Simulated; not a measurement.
# S8Ho4Cu2Rb2, a composed functional: a self-consistent calculation at fixed positions

Program: an electronic-structure code (development build), plane waves with its own PAW datasets. The cell is a known structure type with other elements put in, at an estimated volume. It was generated, and needn't be a real material.

## Input

Lengths are in Å, energies in eV and positions fractional. Keys for the starting density, mixing and convergence are left out.

```yaml
crystal:
  lattice:
    - [3.961931, 0.0, 0.0]
    - [1.980966, -6.697989, 0.0]
    - [0.0, 0.0, -13.788296]
  atoms:
    - { symbol: S, position: [0.4365, 0.127, 0.75] }
    - { symbol: S, position: [0.5635, 0.873, 0.25] }
    - { symbol: S, position: [0.0, 0.0, 0.0] }
    - { symbol: S, position: [0.0, 0.0, 0.5] }
    - { symbol: S, position: [0.734, 0.532, 0.8887] }
    - { symbol: S, position: [0.266, 0.468, 0.3887] }
    - { symbol: S, position: [0.266, 0.468, 0.1113] }
    - { symbol: S, position: [0.734, 0.532, 0.6113] }
    - { symbol: Ho, position: [0.63424, 0.73152, 0.06436] }
    - { symbol: Ho, position: [0.36576, 0.26848, 0.56436] }
    - { symbol: Ho, position: [0.36576, 0.26848, 0.93564] }
    - { symbol: Ho, position: [0.63424, 0.73152, 0.43564] }
    - { symbol: Cu, position: [0.8397, 0.3206, 0.75] }
    - { symbol: Cu, position: [0.1603, 0.6794, 0.25] }
    - { symbol: Rb, position: [0.1129, 0.7742, 0.75] }
    - { symbol: Rb, position: [0.8871, 0.2258, 0.25] }
kpoints:
  mp_grid: { grid: [5, 3, 2], shift: [0.5, 0.0, 0.0] }
magnetization:
  spin_polarized: false
scf:
  occupations: { method: fermi_dirac, width: 0.029 }
  lower_state_search: "off"
hamiltonian:
  pseudopotentials: { kind: paw }
  xc: { exchange: { slater: 0.2, pbe: 0.8 }, correlation: pbe }
basis:
  ecutwfc: 420
```

## Result

- Free energy: -71879.4127 eV per cell, -4492.4633 eV per atom (its zero depends on the PAW datasets)
- Energy extrapolated to zero smearing: -71879.1914 eV per cell
- Valence electrons: 188
- k-points at the start of the run: 16
- Spin: not polarised

Electrons near each atom are the smooth valence density's integral over a sphere (radii in Å: S 1.32, Ho 1.40, Cu 1.40, Rb 1.40). The spheres may overlap, only waves up to 11 Å⁻¹ are summed, and the values aren't ionic charges.

| Atom | Electrons |
|---|---|
| S 1 | 5.40 |
| S 2 | 5.40 |
| S 3 | 5.30 |
| S 4 | 5.30 |
| S 5 | 5.38 |
| S 6 | 5.38 |
| S 7 | 5.38 |
| S 8 | 5.38 |
| Ho 9 | 18.93 |
| Ho 10 | 18.93 |
| Ho 11 | 18.93 |
| Ho 12 | 18.93 |
| Cu 13 | 18.63 |
| Cu 14 | 18.63 |
| Rb 15 | 7.52 |
| Rb 16 | 7.52 |

Long-wave Fourier components of the smooth valence density, as its integral over the cell times exp(-iG·r), in electrons:

| h k l | d, Å | Re | Im |
|---|---|---|---|
| 0 0 2 | 6.894 | 4.90 | 0.00 |
| 0 1 0 | 6.698 | -24.4 | 0.00 |
| 0 1 1 | 6.025 | 50.8 | 0.00 |
| 0 1 -1 | 6.025 | -50.8 | 0.00 |
| 0 1 2 | 4.804 | 6.77 | 0.00 |
| 0 1 -2 | 4.804 | 6.77 | 0.00 |
| 1 0 0 | 3.799 | -16.9 | 0.00 |
| 1 1 0 | 3.799 | -16.9 | 0.00 |
| 0 1 3 | 3.790 | 31.9 | 0.00 |
| 0 1 -3 | 3.790 | -31.9 | 0.00 |
| 1 0 1 | 3.663 | -8.08 | 0.00 |
| 1 0 -1 | 3.663 | 8.08 | 0.00 |
| 1 1 1 | 3.663 | 8.08 | 0.00 |
| 1 1 -1 | 3.663 | -8.08 | 0.00 |

This state isn't known to be the ground state.
